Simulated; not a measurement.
# Si2Os2La, PBE: a self-consistent calculation at fixed positions

Program: an electronic-structure code (development build), plane waves with its own PAW datasets. The cell is a known structure type with other elements put in, then strained and with its atoms displaced. It was generated, and needn't be a real material.

## Input

Lengths are in Å, energies in eV and positions fractional. Keys for the starting density, mixing and convergence are left out.

```yaml
crystal:
  lattice:
    - [0.004021, 4.234712, 6.9e-05]
    - [4.251393, 0.004021, -0.000734]
    - [2.128578, 2.119285, -5.023393]
  atoms:
    - { symbol: Si, position: [0.381774, 0.380298, 0.240022] }
    - { symbol: Si, position: [0.638712, 0.625728, 0.740989] }
    - { symbol: Os, position: [0.742632, 0.242185, 0.500237] }
    - { symbol: Os, position: [0.25757, 0.752858, 0.500484] }
    - { symbol: La, position: [0.009508, 0.022931, 0.993539] }
kpoints:
  mp_grid: { grid: [5, 5, 4], shift: [0.5, 0.0, 0.5] }
magnetization:
  spin_polarized: false
scf:
  occupations: { method: fermi_dirac }
  lower_state_search: "off"
hamiltonian:
  pseudopotentials: { kind: paw }
  xc: pbe
basis:
  ecutwfc: 420
```

## Result

- Free energy: -30294.0454 eV per cell, -6058.8091 eV per atom (its zero depends on the PAW datasets)
- Energy extrapolated to zero smearing: -30293.9945 eV per cell
- Valence electrons: 51
- k-points at the start of the run: 50
- Spin: not polarised

Electrons near each atom are the smooth valence density's integral over a sphere (radii in Å: Si 1.40, Os 1.40, La 1.40). The spheres may overlap, only waves up to 11 Å⁻¹ are summed, and the values aren't ionic charges.

| Atom | Electrons |
|---|---|
| Si 1 | 3.80 |
| Si 2 | 3.95 |
| Os 3 | 14.97 |
| Os 4 | 14.97 |
| La 5 | 8.26 |

Long-wave Fourier components of the smooth valence density, as its integral over the cell times exp(-iG·r), in electrons:

| h k l | d, Å | Re | Im |
|---|---|---|---|
| 0 0 1 | 5.023 | -18.6 | 0.37 |
| 0 1 1 | 3.916 | 2.38 | -0.74 |
| 0 1 0 | 3.915 | 3.83 | -0.79 |
| 1 0 0 | 3.902 | 2.14 | -0.18 |
| 1 0 1 | 3.902 | 4.18 | -0.11 |
| 1 1 1 | 3.003 | -12.0 | -0.95 |
| 1 -1 0 | 2.997 | -12.0 | 0.53 |
| 0 1 2 | 2.631 | 4.63 | -0.09 |
| 0 1 -1 | 2.630 | 3.49 | -0.65 |
| 1 0 -1 | 2.627 | 4.78 | -0.43 |
| 1 0 2 | 2.627 | 3.27 | 0.12 |
| 1 1 2 | 2.578 | 18.1 | -0.19 |
| 1 1 0 | 2.577 | 18.0 | -0.36 |
| 1 -1 -1 | 2.574 | 18.1 | -0.08 |

This state isn't known to be the ground state.
